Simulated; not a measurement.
# B2Ag2P2N4W3, PBE: a self-consistent calculation at fixed positions

Program: an electronic-structure code (development build), plane waves with its own PAW datasets. The cell is a stack of two films. It was generated, and needn't be a real material.

## Input

Lengths are in Å, energies in eV and positions fractional. Keys for the starting density, mixing and convergence are left out.

```yaml
crystal:
  lattice:
    - [4.03781, -0.042773, 0.035334]
    - [-0.042773, 4.102046, 0.028954]
    - [0.097909, 0.080229, 10.738422]
  atoms:
    - { symbol: B, position: [0.995286, 0.139049, 0.0343] }
    - { symbol: B, position: [0.57944, 0.580308, 0.051881] }
    - { symbol: Ag, position: [0.534994, 0.120511, 0.431927] }
    - { symbol: Ag, position: [0.065033, 0.593316, 0.244841] }
    - { symbol: P, position: [0.549164, 0.083133, 0.183845] }
    - { symbol: P, position: [0.044962, 0.621899, 0.479183] }
    - { symbol: "N", position: [0.352503, 0.762798, 0.872398] }
    - { symbol: "N", position: [0.426865, 0.241281, 0.65892] }
    - { symbol: "N", position: [0.901116, 0.758039, 0.67694] }
    - { symbol: "N", position: [0.872359, 0.240868, 0.873836] }
    - { symbol: W, position: [0.406283, 0.786441, 0.683004] }
    - { symbol: W, position: [0.888644, 0.750336, 0.880746] }
    - { symbol: W, position: [0.426067, 0.269333, 0.869442] }
kpoints:
  mp_grid: { grid: [5, 5, 2], shift: [0.0, 0.0, 0.0] }
magnetization:
  spin_polarized: false
scf:
  occupations: { method: fermi_dirac }
  lower_state_search: "off"
hamiltonian:
  pseudopotentials: { kind: paw }
  xc: pbe
basis:
  ecutwfc: 420
```

## Result

- Free energy: -49685.4869 eV per cell, -3821.9605 eV per atom (its zero depends on the PAW datasets)
- Energy extrapolated to zero smearing: -49685.3872 eV per cell
- Valence electrons: 116
- k-points at the start of the run: 26
- Spin: not polarised

Electrons near each atom are the smooth valence density's integral over a sphere (radii in Å: B 1.15, Ag 1.40, P 1.39, N 1.02, W 1.40). The spheres may overlap, only waves up to 11 Å⁻¹ are summed, and the values aren't ionic charges.

| Atom | Electrons |
|---|---|
| B 1 | 2.51 |
| B 2 | 2.44 |
| Ag 3 | 17.92 |
| Ag 4 | 17.94 |
| P 5 | 4.18 |
| P 6 | 4.23 |
| N 7 | 5.39 |
| N 8 | 4.89 |
| N 9 | 4.95 |
| N 10 | 5.36 |
| W 11 | 13.13 |
| W 12 | 13.35 |
| W 13 | 13.33 |

Long-wave Fourier components of the smooth valence density, as its integral over the cell times exp(-iG·r), in electrons:

| h k l | d, Å | Re | Im |
|---|---|---|---|
| 0 0 1 | 10.736 | 1.83 | 13.8 |
| 0 0 2 | 5.368 | -12.7 | 22.4 |
| 0 1 0 | 4.101 | 0.40 | 7.34 |
| 1 0 0 | 4.037 | -9.59 | -4.74 |
| 0 1 1 | 3.850 | -14.0 | 11.9 |
| 0 1 -1 | 3.812 | -4.21 | -4.12 |
| 1 0 1 | 3.801 | 13.1 | -11.2 |
| 1 0 -1 | 3.756 | 13.8 | 15.3 |
| 0 0 3 | 3.579 | -9.36 | 12.4 |
| 0 1 2 | 3.282 | 24.9 | -12.0 |
| 1 0 2 | 3.255 | -18.2 | 5.99 |
| 0 1 -2 | 3.236 | 1.95 | -21.0 |
| 1 0 -2 | 3.199 | -6.53 | 13.4 |
| 1 -1 0 | 2.908 | -21.9 | -16.6 |

This state isn't known to be the ground state.
